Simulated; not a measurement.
# Sr2ZnN2, PBEsol: a self-consistent calculation at fixed positions

Program: an electronic-structure code (development build), plane waves with its own PAW datasets. The cell is strained, with displaced atoms. It was generated, and needn't be a real material.

## Input

Lengths are in Å, energies in eV and positions fractional. Keys for the starting density, mixing and convergence are left out.

```yaml
crystal:
  lattice:
    - [-0.046236, 3.842937, 0.042851]
    - [4.015089, -0.046236, -0.029645]
    - [2.034139, 1.826494, -6.626192]
  atoms:
    - { symbol: Sr, position: [0.356326, 0.327289, 0.306517] }
    - { symbol: Sr, position: [0.687811, 0.640719, 0.670089] }
    - { symbol: Zn, position: [0.989847, 0.015451, 0.976738] }
    - { symbol: "N", position: [0.126485, 0.102453, 0.708777] }
    - { symbol: "N", position: [0.875479, 0.800342, 0.29603] }
kpoints:
  mp_grid: { grid: [5, 5, 3], shift: [0.0, 0.0, 0.0] }
magnetization:
  spin_polarized: false
scf:
  occupations: { method: tetrahedron }
  lower_state_search: "off"
hamiltonian:
  pseudopotentials: { kind: paw }
  xc: pbesol
basis:
  ecutwfc: 420
```

## Result

- Free energy: -11024.7783 eV per cell, -2204.9557 eV per atom (its zero depends on the PAW datasets)
- Valence electrons: 42
- k-points at the start of the run: 38
- Spin: not polarised

Electrons near each atom are the smooth valence density's integral over a sphere (radii in Å: Sr 1.40, Zn 1.40, N 1.02). The spheres may overlap, only waves up to 11 Å⁻¹ are summed, and the values aren't ionic charges.

| Atom | Electrons |
|---|---|
| Sr 1 | 8.06 |
| Sr 2 | 8.11 |
| Zn 3 | 11.68 |
| N 4 | 4.73 |
| N 5 | 4.60 |

Long-wave Fourier components of the smooth valence density, as the integral over the cell of the density times exp(-iG·r), in electrons:

| h k l | d, Å | Re | Im |
|---|---|---|---|
| 0 0 1 | 6.631 | 1.37 | 1.11 |
| 0 1 1 | 3.857 | 8.26 | 0.85 |
| 0 1 0 | 3.826 | 7.49 | -0.10 |
| 1 0 0 | 3.711 | 9.27 | 1.38 |
| 1 0 1 | 3.669 | 6.48 | 2.26 |
| 0 0 2 | 3.316 | -5.03 | 1.76 |
| 0 1 2 | 2.993 | 11.0 | 2.16 |
| 0 1 -1 | 2.950 | 11.0 | -3.78 |
| 1 0 -1 | 2.931 | 11.2 | -2.65 |
| 1 0 2 | 2.869 | 9.93 | 3.17 |
| 1 -1 0 | 2.808 | 22.3 | -2.67 |
| 1 1 1 | 2.744 | 22.2 | 2.97 |
| 1 -1 -1 | 2.610 | 3.55 | 1.38 |
| 1 -1 1 | 2.562 | 2.14 | 3.58 |

This state isn't known to be the ground state.
